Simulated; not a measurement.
# Na2In6P6, PBE: a self-consistent calculation at fixed positions

Program: an electronic-structure code (development build), plane waves with its own PAW datasets. The cell is a known structure type with other elements put in, then strained and with its atoms displaced. It was generated, and needn't be a real material.

## Input

Lengths are in Å, energies in eV and positions fractional. Keys for the starting density, mixing and convergence are left out.

```yaml
crystal:
  lattice:
    - [3.798187, -0.018479, -0.061382]
    - [-0.042824, 9.139999, -0.10031]
    - [-0.174825, -0.123282, 10.895607]
  atoms:
    - { symbol: Na, position: [0.004181, 0.363225, 0.99284] }
    - { symbol: Na, position: [0.016653, 0.632058, 0.530575] }
    - { symbol: In, position: [0.469672, 0.166986, 0.414587] }
    - { symbol: In, position: [0.518688, 0.79588, 0.931516] }
    - { symbol: In, position: [0.014062, 0.706103, 0.229603] }
    - { symbol: In, position: [0.969351, 0.287463, 0.730143] }
    - { symbol: In, position: [0.968737, 0.003276, 0.143707] }
    - { symbol: In, position: [0.042928, 0.010206, 0.647139] }
    - { symbol: P, position: [0.963068, 0.249629, 0.27093] }
    - { symbol: P, position: [0.055195, 0.768109, 0.778961] }
    - { symbol: P, position: [0.51736, 0.059601, 0.006933] }
    - { symbol: P, position: [0.528871, 0.929721, 0.521511] }
    - { symbol: P, position: [0.492454, 0.634896, 0.078667] }
    - { symbol: P, position: [0.549254, 0.372238, 0.57805] }
kpoints:
  mp_grid: { grid: [5, 2, 2], shift: [0.5, 0.5, 0.0] }
magnetization:
  spin_polarized: false
scf:
  occupations: { method: fermi_dirac }
  lower_state_search: "off"
hamiltonian:
  pseudopotentials: { kind: paw }
  xc: pbe
basis:
  ecutwfc: 420
```

## Result

- Free energy: -41090.5655 eV per cell, -2935.0404 eV per atom (its zero depends on the PAW datasets)
- Energy extrapolated to zero smearing: -41090.4236 eV per cell
- Valence electrons: 126
- k-points at the start of the run: 10
- Spin: not polarised

Electrons near each atom are the smooth valence density's integral over a sphere (radii in Å: Na 1.40, In 1.40, P 1.39). The spheres may overlap, only waves up to 11 Å⁻¹ are summed, and the values aren't ionic charges.

| Atom | Electrons |
|---|---|
| Na 1 | 8.19 |
| Na 2 | 8.20 |
| In 3 | 11.58 |
| In 4 | 11.85 |
| In 5 | 11.43 |
| In 6 | 11.52 |
| In 7 | 11.63 |
| In 8 | 11.65 |
| P 9 | 4.31 |
| P 10 | 4.39 |
| P 11 | 4.53 |
| P 12 | 4.55 |
| P 13 | 4.68 |
| P 14 | 4.40 |

Long-wave Fourier components of the smooth valence density, as its integral over the cell times exp(-iG·r), in electrons:

| h k l | d, Å | Re | Im |
|---|---|---|---|
| 0 0 1 | 10.889 | 1.27 | 1.44 |
| 0 1 0 | 9.138 | 18.8 | 0.18 |
| 0 1 -1 | 7.079 | -7.53 | 14.5 |
| 0 1 1 | 6.923 | 4.80 | 11.3 |
| 0 0 2 | 5.445 | 5.51 | -16.1 |
| 0 1 -2 | 4.724 | -4.81 | 9.38 |
| 0 1 2 | 4.632 | -0.31 | -4.79 |
| 0 2 0 | 4.569 | -15.1 | -4.57 |
| 0 2 -1 | 4.247 | 14.3 | 16.9 |
| 0 2 1 | 4.180 | -21.0 | 15.0 |
| 1 0 0 | 3.797 | 26.3 | -0.14 |
| 0 0 3 | 3.630 | 3.78 | 4.70 |
| 1 0 -1 | 3.622 | -0.76 | 1.71 |
| 1 0 1 | 3.549 | 0.46 | 5.90 |

This state isn't known to be the ground state.
